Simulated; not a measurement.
# As6Ga2, r2SCAN: a self-consistent calculation at fixed positions

Program: an electronic-structure code (development build), plane waves with its own PAW datasets. The cell is a known structure type with other elements put in, then strained and with its atoms displaced. It was generated, and needn't be a real material.

## Input

Lengths are in Å, energies in eV and positions fractional. Keys for the starting density, mixing and convergence are left out.

```yaml
crystal:
  lattice:
    - [5.26801, -0.063976, -0.047456]
    - [-0.063976, 5.261475, -0.045098]
    - [-0.047456, -0.045098, 5.267647]
  atoms:
    - { symbol: As, position: [0.247003, 0.00286, 0.496892] }
    - { symbol: As, position: [0.502878, 0.746277, 0.980545] }
    - { symbol: As, position: [0.743113, 0.004624, 0.478095] }
    - { symbol: As, position: [0.50942, 0.243473, 0.981293] }
    - { symbol: As, position: [0.025945, 0.491121, 0.734597] }
    - { symbol: As, position: [0.011367, 0.481832, 0.25885] }
    - { symbol: Ga, position: [0.002705, 0.999386, 0.995252] }
    - { symbol: Ga, position: [0.508239, 0.497573, 0.51378] }
kpoints:
  mp_grid: { grid: [4, 4, 4], shift: [0.0, 0.0, 0.5] }
magnetization:
  spin_polarized: false
scf:
  occupations: { method: fermi_dirac, width: 0.0634 }
  lower_state_search: "off"
hamiltonian:
  pseudopotentials: { kind: paw }
  xc: r2scan
basis:
  ecutwfc: 500
```

## Result

- Free energy: -36763.0438 eV per cell, -4595.3805 eV per atom (its zero depends on the PAW datasets)
- Energy extrapolated to zero smearing: -36763.0220 eV per cell
- Valence electrons: 116
- k-points at the start of the run: 32
- Spin: not polarised

Electrons near each atom are the smooth valence density's integral over a sphere (radii in Å: As 1.40, Ga 1.40). The spheres may overlap, only waves up to 11 Å⁻¹ are summed, and the values aren't ionic charges.

| Atom | Electrons |
|---|---|
| As 1 | 13.92 |
| As 2 | 13.93 |
| As 3 | 13.91 |
| As 4 | 13.93 |
| As 5 | 13.93 |
| As 6 | 13.92 |
| Ga 7 | 11.84 |
| Ga 8 | 11.89 |

Long-wave Fourier components of the smooth valence density, as its integral over the cell times exp(-iG·r), in electrons:

| h k l | d, Å | Re | Im |
|---|---|---|---|
| 0 0 1 | 5.266 | -1.97 | 2.34 |
| 1 0 0 | 5.266 | -0.51 | -1.63 |
| 0 1 0 | 5.260 | 0.35 | -2.90 |
| 1 -1 0 | 3.768 | -3.18 | 3.70 |
| 1 0 -1 | 3.758 | -6.09 | 3.89 |
| 0 1 -1 | 3.755 | 0.19 | 3.21 |
| 1 0 1 | 3.690 | -1.62 | -2.84 |
| 0 1 1 | 3.689 | -1.28 | -1.47 |
| 1 1 0 | 3.677 | -2.31 | 0.22 |
| 1 -1 -1 | 3.065 | 0.45 | -0.94 |
| 1 -1 1 | 3.063 | 2.21 | 1.44 |
| 1 1 -1 | 3.051 | 2.19 | -0.97 |
| 1 1 1 | 2.980 | 1.68 | 1.40 |
| 0 0 2 | 2.633 | 34.2 | 5.48 |

This state isn't known to be the ground state.
